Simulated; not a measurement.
# TmRh2Ge2, PBE +U: a self-consistent calculation at fixed positions

Program: an electronic-structure code (development build), plane waves with its own PAW datasets. The cell is strained, with displaced atoms. It was generated, and needn't be a real material.

## Input

Lengths are in Å, energies in eV and positions fractional. Keys for the starting density, mixing and convergence are left out.

```yaml
crystal:
  lattice:
    - [-0.022033, 4.136593, 0.108016]
    - [3.991085, -0.022033, -0.071904]
    - [2.074154, 1.922638, -4.764528]
  atoms:
    - { symbol: Tm, position: [0.011884, 0.079555, 0.966855], spin: 2.0 }
    - { symbol: Rh, position: [0.763346, 0.222384, 0.534468], spin: 1.0 }
    - { symbol: Rh, position: [0.244832, 0.795688, 0.535466], spin: 1.0 }
    - { symbol: Ge, position: [0.36551, 0.376164, 0.243171], spin: 0.0 }
    - { symbol: Ge, position: [0.618439, 0.644321, 0.732588], spin: 0.0 }
kpoints:
  mp_grid: { grid: [5, 5, 4], shift: [0.5, 0.0, 0.5] }
magnetization:
  spin_polarized: true
scf:
  occupations: { method: fermi_dirac }
hamiltonian:
  pseudopotentials: { kind: paw }
  xc: pbe
  hubbard:
    projectors: all-electron-ortho-atomic
    sites: [{ species: Tm, l: f, u_eff: 4.09 }]
basis:
  ecutwfc: 420
```

## Result

- Free energy: -34307.8149 eV per cell, -6861.5630 eV per atom (its zero depends on the PAW datasets)
- Energy extrapolated to zero smearing: -34307.7494 eV per cell
- Valence electrons: 85
- k-points at the start of the run: 50
- Spin: collinear
- Total spin moment of the cell: about 1.4 μB

Electrons near each atom are the smooth valence density's integral over a sphere (radii in Å: Tm 1.40, Rh 1.40, Ge 1.40). The spheres may overlap, only waves up to 11 Å⁻¹ are summed, and the values aren't ionic charges. The spin moments are the program's own, from other spheres that don't overlap.

| Atom | Electrons | Spin moment, μB |
|---|---|---|
| Tm 1 | 21.00 | 1.38 |
| Rh 2 | 16.92 | 0.00 |
| Rh 3 | 16.94 | 0.00 |
| Ge 4 | 13.58 | 0.00 |
| Ge 5 | 14.34 | 0.00 |

Eigenvalues of the Hubbard occupation matrices (spin up; spin down):

- Tm 1 4f: 1.00 1.00 1.00 1.00 1.00 1.00 1.00; 0.00 0.64 0.99 0.99 0.99 1.00 1.00

Long-wave Fourier components of the smooth valence density, as its integral over the cell times exp(-iG·r), in electrons:

| h k l | d, Å | Re | Im |
|---|---|---|---|
| 0 0 1 | 4.775 | -9.28 | 10.1 |
| 1 0 0 | 3.869 | 3.97 | -2.15 |
| 0 1 1 | 3.729 | -4.38 | -3.67 |
| 1 0 1 | 3.720 | 1.33 | 0.81 |
| 0 1 0 | 3.634 | 6.74 | -7.77 |
| 1 -1 0 | 2.883 | 12.9 | 7.93 |
| 1 1 1 | 2.857 | 13.7 | 1.77 |
| 1 0 -1 | 2.590 | 25.7 | -4.56 |
| 1 -1 -1 | 2.541 | 31.1 | 7.38 |
| 0 1 2 | 2.533 | 30.2 | -2.13 |
| 1 1 0 | 2.464 | 27.8 | -8.98 |
| 1 0 2 | 2.458 | 26.3 | 6.78 |
| 0 1 -1 | 2.445 | 19.5 | -11.5 |
| 1 1 2 | 2.439 | 28.4 | -10.8 |

This state isn't known to be the ground state. An open f shell has many self-consistent states, and a run often ends in a higher one.
